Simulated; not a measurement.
# Li8Zn4Si4, a composed functional: a self-consistent calculation at fixed positions

Program: an electronic-structure code (development build), plane waves with its own PAW datasets. The cell matches entry 1528031 of the Crystallography Open Database, at 1.045 times its volume per atom.

## Input

Lengths are in Å, energies in eV and positions fractional. Keys for the starting density, mixing and convergence are left out.

```yaml
crystal:
  lattice:
    - [4.309578, 0.0, 0.0]
    - [-2.154789, 3.732205, 0.0]
    - [0.0, 0.0, 16.690357]
  atoms:
    - { symbol: Li, position: [0.3333, 0.6667, 0.042] }
    - { symbol: Li, position: [0.6667, 0.3333, 0.958] }
    - { symbol: Zn, position: [0.0, 0.0, 0.385] }
    - { symbol: Zn, position: [0.0, 0.0, 0.615] }
    - { symbol: Li, position: [0.3333, 0.6667, 0.542] }
    - { symbol: Li, position: [0.6667, 0.3333, 0.458] }
    - { symbol: Zn, position: [0.0, 0.0, 0.135] }
    - { symbol: Zn, position: [0.0, 0.0, 0.865] }
    - { symbol: Si, position: [0.3333, 0.6667, 0.875] }
    - { symbol: Si, position: [0.6667, 0.3333, 0.125] }
    - { symbol: Li, position: [0.3333, 0.6667, 0.708] }
    - { symbol: Li, position: [0.6667, 0.3333, 0.292] }
    - { symbol: Li, position: [0.3333, 0.6667, 0.208] }
    - { symbol: Li, position: [0.6667, 0.3333, 0.792] }
    - { symbol: Si, position: [0.3333, 0.6667, 0.375] }
    - { symbol: Si, position: [0.6667, 0.3333, 0.625] }
kpoints:
  mp_grid: { grid: [5, 5, 1], shift: [0.0, 0.0, 0.0] }
magnetization:
  spin_polarized: false
scf:
  occupations: { method: methfessel_paxton, width: 0.0203 }
  lower_state_search: "off"
hamiltonian:
  pseudopotentials: { kind: paw }
  xc:
    exchange: { pbe: { weight: 1.0, kappa: 1.097, mu: 0.2652 } }
    correlation: { pbe: { weight: 1.0, beta: 0.0888 } }
basis:
  ecutwfc: 420
```

## Result

- Free energy: -17576.9520 eV per cell, -1098.5595 eV per atom (its zero depends on the PAW datasets)
- Energy extrapolated to zero smearing: -17576.9521 eV per cell
- Valence electrons: 88
- k-points at the start of the run: 9
- Spin: not polarised

Electrons near each atom are the smooth valence density's integral over a sphere (radii in Å: Li 1.40, Zn 1.40, Si 1.40). The spheres may overlap, only waves up to 11 Å⁻¹ are summed, and the values aren't ionic charges.

| Atom | Electrons |
|---|---|
| Li 1 | 2.62 |
| Li 2 | 2.62 |
| Zn 3 | 11.28 |
| Zn 4 | 11.28 |
| Li 5 | 2.71 |
| Li 6 | 2.71 |
| Zn 7 | 11.28 |
| Zn 8 | 11.28 |
| Si 9 | 3.32 |
| Si 10 | 3.32 |
| Li 11 | 2.62 |
| Li 12 | 2.62 |
| Li 13 | 2.70 |
| Li 14 | 2.70 |
| Si 15 | 3.29 |
| Si 16 | 3.29 |

Long-wave Fourier components of the smooth valence density, as its integral over the cell times exp(-iG·r), in electrons:

| h k l | d, Å | Re | Im |
|---|---|---|---|
| 0 0 1 | 16.690 | -2.10 | 0.00 |
| 0 0 3 | 5.564 | -5.66 | 0.00 |
| 0 0 4 | 4.173 | -37.8 | 0.00 |
| 0 1 0 | 3.732 | 25.4 | 0.00 |
| 1 0 0 | 3.732 | 25.4 | 0.00 |
| 1 -1 0 | 3.732 | 25.4 | 0.00 |
| 0 1 1 | 3.642 | -1.63 | 0.00 |
| 0 1 -1 | 3.642 | -1.65 | 0.00 |
| 1 0 1 | 3.642 | -1.65 | 0.00 |
| 1 0 -1 | 3.642 | -1.63 | 0.00 |
| 1 -1 1 | 3.642 | -1.63 | 0.00 |
| 1 -1 -1 | 3.642 | -1.65 | 0.00 |
| 0 1 2 | 3.407 | 1.61 | 0.00 |
| 0 1 -2 | 3.407 | -1.60 | 0.00 |

This state isn't known to be the ground state.
